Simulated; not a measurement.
# Sm2Ni4, r2SCAN: a self-consistent calculation at fixed positions

Program: an electronic-structure code (development build), plane waves with its own PAW datasets. The cell is a known structure type with other elements put in, at an estimated volume. It was generated, and needn't be a real material.

## Input

Lengths are in Å, energies in eV and positions fractional. Keys for the starting density, mixing and convergence are left out.

```yaml
crystal:
  lattice:
    - [0.0, 3.57669699, 3.57669699]
    - [3.57669699, 0.0, 3.57669699]
    - [3.57669699, 3.57669699, 0.0]
  atoms:
    - { symbol: Sm, position: [0.0, 0.0, 0.0] }
    - { symbol: Sm, position: [0.25, 0.25, 0.25] }
    - { symbol: Ni, position: [0.625, 0.625, 0.625] }
    - { symbol: Ni, position: [0.125, 0.625, 0.625] }
    - { symbol: Ni, position: [0.625, 0.625, 0.125] }
    - { symbol: Ni, position: [0.625, 0.125, 0.625] }
kpoints:
  mp_grid: { grid: [4, 4, 4], shift: [0.0, 0.0, 0.0] }
magnetization:
  spin_polarized: false
scf:
  occupations: { method: methfessel_paxton, width: 0.0622 }
hamiltonian:
  pseudopotentials: { kind: paw }
  xc: r2scan
basis:
  ecutwfc: 500
```

## Result

- Free energy: -39889.0302 eV per cell, -6648.1717 eV per atom (its zero depends on the PAW datasets)
- Energy extrapolated to zero smearing: -39889.0299 eV per cell
- Valence electrons: 104
- k-points at the start of the run: 36 (the crystal's symmetry wasn't imposed)
- Spin: not polarised

Electrons near each atom are the smooth valence density's integral over a sphere (radii in Å: Sm 1.40, Ni 1.38). The spheres may overlap, only waves up to 11 Å⁻¹ are summed, and the values aren't ionic charges.

| Atom | Electrons |
|---|---|
| Sm 1 | 13.90 |
| Sm 2 | 13.90 |
| Ni 3 | 17.83 |
| Ni 4 | 17.83 |
| Ni 5 | 17.83 |
| Ni 6 | 17.83 |

Long-wave Fourier components of the smooth valence density, as its integral over the cell times exp(-iG·r), in electrons:

| h k l | d, Å | Re | Im |
|---|---|---|---|
| 0 0 1 | 4.130 | -10.6 | 10.6 |
| 0 1 0 | 4.130 | -10.6 | 10.6 |
| 1 0 0 | 4.130 | -10.6 | 10.6 |
| 1 1 1 | 4.130 | -10.6 | -10.6 |
| 0 1 -1 | 2.529 | 14.3 | 0.00 |
| 1 0 -1 | 2.529 | 14.3 | 0.00 |
| 1 1 2 | 2.529 | 14.3 | 0.00 |
| 1 2 1 | 2.529 | 14.3 | 0.00 |
| 1 -1 0 | 2.529 | 14.3 | 0.00 |
| 2 1 1 | 2.529 | 14.3 | 0.00 |
| 0 1 2 | 2.157 | 21.5 | 21.5 |
| 0 2 1 | 2.157 | 21.5 | 21.5 |
| 1 0 2 | 2.157 | 21.5 | 21.5 |
| 1 1 -1 | 2.157 | 21.5 | -21.5 |

This state isn't known to be the ground state.
